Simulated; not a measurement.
# H2Si2Ga2Ca2, PBE0: a self-consistent calculation at fixed positions

Program: an electronic-structure code (development build), plane waves with its own PAW datasets. The cell is strained, with displaced atoms. It was generated, and needn't be a real material.

## Input

Lengths are in Å, energies in eV and positions fractional. Keys for the starting density, mixing and convergence are left out.

```yaml
crystal:
  lattice:
    - [6.165617, 3.380513, -0.242286]
    - [-2.114197, 3.482689, -0.029231]
    - [-0.124018, -0.110896, 4.975301]
  atoms:
    - { symbol: H, position: [0.323691, 0.989697, 0.943391] }
    - { symbol: H, position: [0.843408, 0.550997, 0.920781] }
    - { symbol: Si, position: [0.133272, 0.473825, 0.393111] }
    - { symbol: Si, position: [0.652334, 0.003725, 0.474138] }
    - { symbol: Ga, position: [0.302654, 0.994491, 0.541769] }
    - { symbol: Ga, position: [0.834882, 0.505396, 0.571867] }
    - { symbol: Ca, position: [0.020012, 0.017845, 0.993641] }
    - { symbol: Ca, position: [0.518442, 0.464343, 0.98221] }
kpoints:
  mp_grid: { grid: [2, 3, 2], shift: [0, 0, 0] }
magnetization:
  spin_polarized: false
scf:
  occupations: { method: gaussian, width: 0.2884 }
hamiltonian:
  pseudopotentials: { kind: paw }
  xc: pbe0
basis:
  ecutwfc: 420
```

## Result

The hybrid ran on the mesh above. Its free energy and density were then corrected to a 3×5×4 mesh, by adding the change that a PBE run showed between the two meshes.

- Free energy: -12509.9454 eV per cell, -1563.7432 eV per atom (its zero depends on the PAW datasets)
- Valence electrons: 56
- k-points at the start of the run: 8
- Spin: not polarised

Electrons near each atom are the smooth valence density's integral over a sphere (radii in Å: H 0.66, Si 1.40, Ga 1.40, Ca 1.40). The spheres may overlap, only waves up to 11 Å⁻¹ are summed, and the values aren't ionic charges.

| Atom | Electrons |
|---|---|
| H 1 | 0.65 |
| H 2 | 0.69 |
| Si 3 | 3.46 |
| Si 4 | 3.34 |
| Ga 5 | 12.16 |
| Ga 6 | 12.37 |
| Ca 7 | 8.49 |
| Ca 8 | 8.34 |

Long-wave Fourier components of the smooth valence density, as its integral over the cell times exp(-iG·r), in electrons:

| h k l | d, Å | Re | Im |
|---|---|---|---|
| 1 0 0 | 7.013 | 2.59 | -0.89 |
| 0 0 1 | 4.966 | -8.53 | 7.58 |
| 1 0 -1 | 4.189 | 0.93 | 0.46 |
| 0 1 0 | 4.070 | 0.24 | -1.69 |
| 1 0 1 | 3.930 | -3.41 | 1.17 |
| 1 -1 0 | 3.591 | 1.39 | -18.8 |
| 2 0 0 | 3.506 | -1.88 | 9.74 |
| 1 1 0 | 3.454 | 0.95 | -17.2 |
| 0 1 -1 | 3.173 | -0.28 | -0.52 |
| 0 1 1 | 3.123 | -0.91 | -3.64 |
| 2 0 -1 | 2.960 | 27.3 | -9.09 |
| 1 -1 -1 | 2.938 | 11.0 | 12.3 |
| 1 1 -1 | 2.900 | 11.4 | 13.7 |
| 1 -1 1 | 2.882 | 24.8 | 8.96 |

This state isn't known to be the ground state.
